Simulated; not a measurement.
# RbO8AuSe2, a composed functional: a self-consistent calculation at fixed positions

Program: an electronic-structure code (development build), plane waves with its own PAW datasets. The cell is strained, with displaced atoms. It was generated, and needn't be a real material.

## Input

Lengths are in Å, energies in eV and positions fractional. Keys for the starting density, mixing and convergence are left out.

```yaml
crystal:
  lattice:
    - [-0.026597, 5.229911, -0.000972]
    - [5.462334, -2.642401, -0.000418]
    - [3.327986, -0.015526, -6.628492]
  atoms:
    - { symbol: Rb, position: [0.527639, 0.02137, 0.500791] }
    - { symbol: O, position: [0.68442, 0.361274, 0.068889] }
    - { symbol: O, position: [0.334592, 0.651884, 0.923896] }
    - { symbol: Au, position: [0.013374, 0.991861, 0.011681] }
    - { symbol: O, position: [0.370702, 0.221227, 0.798202] }
    - { symbol: O, position: [0.156219, 0.767053, 0.221301] }
    - { symbol: O, position: [0.637196, 0.775842, 0.204318] }
    - { symbol: O, position: [0.888417, 0.249123, 0.78558] }
    - { symbol: Se, position: [0.681514, 0.384591, 0.848806] }
    - { symbol: Se, position: [0.292748, 0.579924, 0.157665] }
    - { symbol: O, position: [0.832132, 0.690835, 0.68134] }
    - { symbol: O, position: [0.148474, 0.28241, 0.313705] }
kpoints:
  mp_grid: { grid: [4, 4, 3], shift: [0.0, 0.0, 0.0] }
magnetization:
  spin_polarized: false
scf:
  occupations: { method: tetrahedron }
  lower_state_search: "off"
hamiltonian:
  pseudopotentials: { kind: paw }
  xc: { exchange: { pbe: 0.22, rpbe: 0.78 }, correlation: pbe }
basis:
  ecutwfc: 420
```

## Result

- Free energy: -31918.7918 eV per cell, -2659.8993 eV per atom (its zero depends on the PAW datasets)
- Valence electrons: 108
- k-points at the start of the run: 26
- Spin: not polarised

Electrons near each atom are the smooth valence density's integral over a sphere (radii in Å: Rb 1.40, O 0.95, Au 1.40, Se 1.40). The spheres may overlap, only waves up to 11 Å⁻¹ are summed, and the values aren't ionic charges.

| Atom | Electrons |
|---|---|
| Rb 1 | 7.46 |
| O 2 | 5.85 |
| O 3 | 5.81 |
| Au 4 | 18.11 |
| O 5 | 5.87 |
| O 6 | 5.68 |
| O 7 | 5.71 |
| O 8 | 5.65 |
| Se 9 | 18.55 |
| Se 10 | 18.20 |
| O 11 | 5.85 |
| O 12 | 5.94 |

Long-wave Fourier components of the smooth valence density, as its integral over the cell times exp(-iG·r), in electrons:

| h k l | d, Å | Re | Im |
|---|---|---|---|
| 0 0 1 | 6.628 | 36.7 | -1.39 |
| 0 1 1 | 5.190 | 12.8 | -0.88 |
| 0 1 0 | 4.869 | -6.91 | -2.37 |
| 1 -1 0 | 4.625 | 3.42 | -1.21 |
| 1 0 0 | 4.590 | 0.97 | -0.97 |
| 1 -1 -1 | 4.240 | -13.4 | -0.68 |
| 1 0 1 | 4.214 | -15.3 | -4.65 |
| 0 1 2 | 3.590 | 43.4 | 0.01 |
| 1 -1 1 | 3.463 | 29.8 | -3.17 |
| 1 0 -1 | 3.447 | 27.9 | 0.33 |
| 0 0 2 | 3.314 | -7.98 | -1.01 |
| 0 1 -1 | 3.283 | -22.7 | 0.32 |
| 1 -1 -2 | 3.015 | -4.63 | -0.46 |
| 1 0 2 | 3.006 | -1.92 | -1.25 |

This state isn't known to be the ground state.
